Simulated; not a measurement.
# HoSi2Os2, r2SCAN +U with spin-orbit coupling: a self-consistent calculation at fixed positions

Program: an electronic-structure code (development build), plane waves with its own PAW datasets. The cell is a known structure type with other elements put in, at an estimated volume. It was generated, and needn't be a real material.

## Input

Lengths are in Å, energies in eV and positions fractional. Keys for the starting density, mixing and convergence are left out.

```yaml
crystal:
  lattice:
    - [0.0, 4.098306, 0.0]
    - [4.098306, 0.0, 0.0]
    - [2.049153, 2.049153, -4.792807]
  atoms:
    - { symbol: Ho, position: [0.0, 0.0, 0.0] }
    - { symbol: Si, position: [0.3726, 0.3726, 0.2548] }
    - { symbol: Si, position: [0.6274, 0.6274, 0.7452] }
    - { symbol: Os, position: [0.75, 0.25, 0.5] }
    - { symbol: Os, position: [0.25, 0.75, 0.5] }
kpoints:
  mp_grid: { grid: [5, 5, 4], shift: [0.5, 0.5, 0.5] }
magnetization:
  noncollinear: true
  spin_orbit: true
scf:
  occupations: { method: fermi_dirac }
hamiltonian:
  pseudopotentials: { kind: paw_fr }
  xc: r2scan
  hubbard:
    projectors: all-electron-ortho-atomic
    sites: [{ species: Os, l: d, u: 5.43, j: 0.5 }]
    double_counting: amf
basis:
  ecutwfc: 500
```

## Result

- Free energy: -35334.7528 eV per cell, -7066.9506 eV per atom (its zero depends on the PAW datasets)
- Energy extrapolated to zero smearing: -35334.5448 eV per cell
- Valence electrons: 61
- k-points at the start of the run: 50 (the crystal's symmetry wasn't imposed)
- Spin: spinor wavefunctions, with every site's spin moment under 0.01 μB

Electrons near each atom are the smooth valence density's integral over a sphere (radii in Å: Ho 1.40, Si 1.40, Os 1.40). The spheres may overlap, only waves up to 11 Å⁻¹ are summed, and the values aren't ionic charges.

| Atom | Electrons |
|---|---|
| Ho 1 | 18.92 |
| Si 2 | 4.28 |
| Si 3 | 4.28 |
| Os 4 | 15.27 |
| Os 5 | 15.27 |

Eigenvalues of the Hubbard occupation matrices (spin and orbital together):

- Os 4 5d: 0.57 0.57 0.68 0.68 0.69 0.69 0.81 0.81 0.84 0.84
- Os 5 5d: 0.57 0.57 0.68 0.68 0.69 0.69 0.81 0.81 0.84 0.84

Long-wave Fourier components of the smooth valence density, as its integral over the cell times exp(-iG·r), in electrons:

| h k l | d, Å | Re | Im |
|---|---|---|---|
| 0 0 1 | 4.793 | -8.45 | 0.00 |
| 0 1 0 | 3.768 | 13.0 | 0.00 |
| 0 1 1 | 3.768 | 13.0 | 0.00 |
| 1 0 0 | 3.768 | 13.0 | 0.00 |
| 1 0 1 | 3.768 | 13.0 | 0.00 |
| 1 1 1 | 2.898 | -2.41 | 0.00 |
| 1 -1 0 | 2.898 | -2.41 | 0.00 |
| 0 1 2 | 2.520 | 12.7 | 0.00 |
| 0 1 -1 | 2.520 | 12.7 | 0.00 |
| 1 0 2 | 2.520 | 12.7 | 0.00 |
| 1 0 -1 | 2.520 | 12.7 | 0.00 |
| 1 1 0 | 2.480 | 26.1 | 0.00 |
| 1 1 2 | 2.480 | 26.1 | 0.00 |
| 1 -1 1 | 2.480 | 26.1 | 0.00 |

A later search on this cell and these settings reached a state 799 meV per atom lower, so the state above isn't the ground state. An open f shell has many self-consistent states, and a run often ends in a higher one.
